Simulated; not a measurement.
# DyNaRb2Cl6, r2SCAN +U: a self-consistent calculation at fixed positions

Program: an electronic-structure code (development build), plane waves with its own PAW datasets. The cell is a known structure type with other elements put in, at an estimated volume. It was generated, and needn't be a real material.

## Input

Lengths are in Å, energies in eV and positions fractional. Keys for the starting density, mixing and convergence are left out.

```yaml
crystal:
  lattice:
    - [0.0, 5.35152221, 5.35152221]
    - [5.35152221, 0.0, 5.35152221]
    - [5.35152221, 5.35152221, 0.0]
  atoms:
    - { symbol: Dy, position: [0.0, 0.0, 0.0], spin: 5.0 }
    - { symbol: Na, position: [0.5, 0.5, 0.5] }
    - { symbol: Rb, position: [0.25, 0.25, 0.25] }
    - { symbol: Rb, position: [0.75, 0.75, 0.75] }
    - { symbol: Cl, position: [0.755067614, 0.244932386, 0.244932386] }
    - { symbol: Cl, position: [0.244932386, 0.755067614, 0.755067614] }
    - { symbol: Cl, position: [0.244932386, 0.755067614, 0.244932386] }
    - { symbol: Cl, position: [0.755067614, 0.244932386, 0.755067614] }
    - { symbol: Cl, position: [0.244932386, 0.244932386, 0.755067614] }
    - { symbol: Cl, position: [0.755067614, 0.755067614, 0.244932386] }
kpoints:
  mp_grid: { grid: [3, 3, 3], shift: [0.0, 0.0, 0.0] }
magnetization:
  spin_polarized: true
scf:
  occupations: { method: gaussian, width: 0.081 }
hamiltonian:
  pseudopotentials: { kind: paw }
  xc: r2scan
  hubbard:
    projectors: all-electron-ortho-atomic
    sites: [{ species: Dy, l: f, u_eff: 3.96 }]
basis:
  ecutwfc: 500
```

## Result

- Free energy: -25187.6885 eV per cell, -2518.7688 eV per atom (its zero depends on the PAW datasets)
- Energy extrapolated to zero smearing: -25187.6885 eV per cell
- Valence electrons: 89
- k-points at the start of the run: 14 (the crystal's symmetry wasn't imposed)
- Spin: collinear
- Total spin moment of the cell: about 5.0 μB

Electrons near each atom are the smooth valence density's integral over a sphere (radii in Å: Dy 1.40, Na 1.40, Rb 1.40, Cl 1.28). The spheres may overlap, only waves up to 11 Å⁻¹ are summed, and the values aren't ionic charges. The spin moments are the program's own, from other spheres that don't overlap.

| Atom | Electrons | Spin moment, μB |
|---|---|---|
| Dy 1 | 17.67 | 4.98 |
| Na 2 | 8.29 | 0.00 |
| Rb 3 | 7.42 | 0.00 |
| Rb 4 | 7.42 | 0.00 |
| Cl 5 | 6.26 | -0.01 |
| Cl 6 | 6.26 | -0.01 |
| Cl 7 | 6.26 | -0.01 |
| Cl 8 | 6.26 | -0.01 |
| Cl 9 | 6.26 | -0.01 |
| Cl 10 | 6.26 | -0.01 |

Eigenvalues of the Hubbard occupation matrices (spin up; spin down):

- Dy 1 4f: 1.00 1.00 1.00 1.00 1.00 1.00 1.00; 0.01 0.01 0.01 0.02 0.02 1.00 1.00

Long-wave Fourier components of the smooth valence density, as its integral over the cell times exp(-iG·r), in electrons:

| h k l | d, Å | Re | Im |
|---|---|---|---|
| 0 0 1 | 6.179 | 10.3 | 0.00 |
| 0 1 0 | 6.179 | 10.3 | 0.00 |
| 1 0 0 | 6.179 | 10.3 | 0.00 |
| 1 1 1 | 6.179 | 10.3 | 0.00 |
| 0 1 1 | 5.351 | 22.6 | 0.00 |
| 1 0 1 | 5.351 | 22.6 | 0.00 |
| 1 1 0 | 5.351 | 22.6 | 0.00 |
| 0 1 -1 | 3.784 | 22.9 | 0.00 |
| 1 0 -1 | 3.784 | 22.9 | 0.00 |
| 1 1 2 | 3.784 | 22.9 | 0.00 |
| 1 2 1 | 3.784 | 22.9 | 0.00 |
| 1 -1 0 | 3.784 | 22.9 | 0.00 |
| 2 1 1 | 3.784 | 22.9 | 0.00 |
| 0 1 2 | 3.227 | 5.99 | 0.00 |

This state isn't known to be the ground state. An open f shell has many self-consistent states, and a run often ends in a higher one.
